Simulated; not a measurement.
# Sr2GaGeO6Rh3CaB2, a composed functional: a self-consistent calculation at fixed positions

Program: an electronic-structure code (development build), plane waves with its own PAW datasets. The cell is a stack of two films. It was generated, and needn't be a real material.

## Input

Lengths are in Å, energies in eV and positions fractional. Keys for the starting density, mixing and convergence are left out.

```yaml
crystal:
  lattice:
    - [5.678323, 0.001783, -0.004805]
    - [2.839013, 5.33397, -0.00277]
    - [-0.00651, -0.000533, 7.701097]
  atoms:
    - { symbol: Sr, position: [0.302146, 0.582461, 0.376615] }
    - { symbol: Sr, position: [0.964445, 0.279041, 0.09874] }
    - { symbol: Ga, position: [0.613988, 0.945911, 0.224719] }
    - { symbol: Ge, position: [0.915245, 0.288164, 0.472771] }
    - { symbol: O, position: [0.303453, 0.112822, 0.369896] }
    - { symbol: O, position: [0.928234, 0.773192, 0.063647] }
    - { symbol: O, position: [0.808003, 0.052638, 0.391817] }
    - { symbol: O, position: [0.44772, 0.265477, 0.082034] }
    - { symbol: O, position: [0.437853, 0.778579, 0.050351] }
    - { symbol: O, position: [0.821665, 0.558299, 0.343291] }
    - { symbol: Rh, position: [0.120199, 0.544812, 0.870375] }
    - { symbol: Rh, position: [0.593878, 0.123998, 0.722753] }
    - { symbol: Rh, position: [0.020939, 0.188384, 0.728314] }
    - { symbol: Ca, position: [0.581288, 0.651113, 0.713236] }
    - { symbol: B, position: [0.229341, 0.390837, 0.612226] }
    - { symbol: B, position: [0.986909, 0.906399, 0.792418] }
kpoints:
  mp_grid: { grid: [4, 4, 3], shift: [0.0, 0.0, 0.5] }
magnetization:
  spin_polarized: false
scf:
  occupations: { method: fermi_dirac }
  lower_state_search: "off"
hamiltonian:
  pseudopotentials: { kind: paw }
  xc: { exchange: b88, correlation: pbe }
basis:
  ecutwfc: 420
```

## Result

- Free energy: -40014.7309 eV per cell, -2500.9207 eV per atom (its zero depends on the PAW datasets)
- Energy extrapolated to zero smearing: -40014.6064 eV per cell
- Valence electrons: 150
- k-points at the start of the run: 26
- Spin: not polarised

Electrons near each atom are the smooth valence density's integral over a sphere (radii in Å: Sr 1.40, Ga 1.40, Ge 1.40, O 0.95, Rh 1.40, Ca 1.40, B 1.15). The spheres may overlap, only waves up to 11 Å⁻¹ are summed, and the values aren't ionic charges.

| Atom | Electrons |
|---|---|
| Sr 1 | 8.11 |
| Sr 2 | 8.13 |
| Ga 3 | 12.48 |
| Ge 4 | 14.38 |
| O 5 | 5.61 |
| O 6 | 5.58 |
| O 7 | 5.64 |
| O 8 | 5.51 |
| O 9 | 5.43 |
| O 10 | 5.71 |
| Rh 11 | 16.47 |
| Rh 12 | 16.27 |
| Rh 13 | 17.04 |
| Ca 14 | 8.53 |
| B 15 | 2.82 |
| B 16 | 3.11 |

Long-wave Fourier components of the smooth valence density, as its integral over the cell times exp(-iG·r), in electrons:

| h k l | d, Å | Re | Im |
|---|---|---|---|
| 0 0 1 | 7.701 | -3.01 | 10.8 |
| 0 1 0 | 5.333 | 2.93 | -23.1 |
| 1 1 0 | 5.013 | -13.6 | 0.80 |
| 1 0 0 | 5.012 | 12.1 | 9.47 |
| 0 1 -1 | 4.385 | -16.3 | 23.1 |
| 0 1 1 | 4.384 | 8.26 | 12.2 |
| 1 1 -1 | 4.204 | -8.11 | 7.88 |
| 1 0 -1 | 4.203 | -7.95 | -19.4 |
| 1 1 1 | 4.198 | -11.9 | 23.7 |
| 1 0 1 | 4.198 | 3.64 | -0.19 |
| 0 0 2 | 3.850 | -20.6 | 5.16 |
| 0 1 -2 | 3.122 | -10.6 | 17.0 |
| 0 1 2 | 3.122 | -21.9 | -12.5 |
| 1 1 -2 | 3.056 | 18.2 | -5.29 |

This state isn't known to be the ground state.
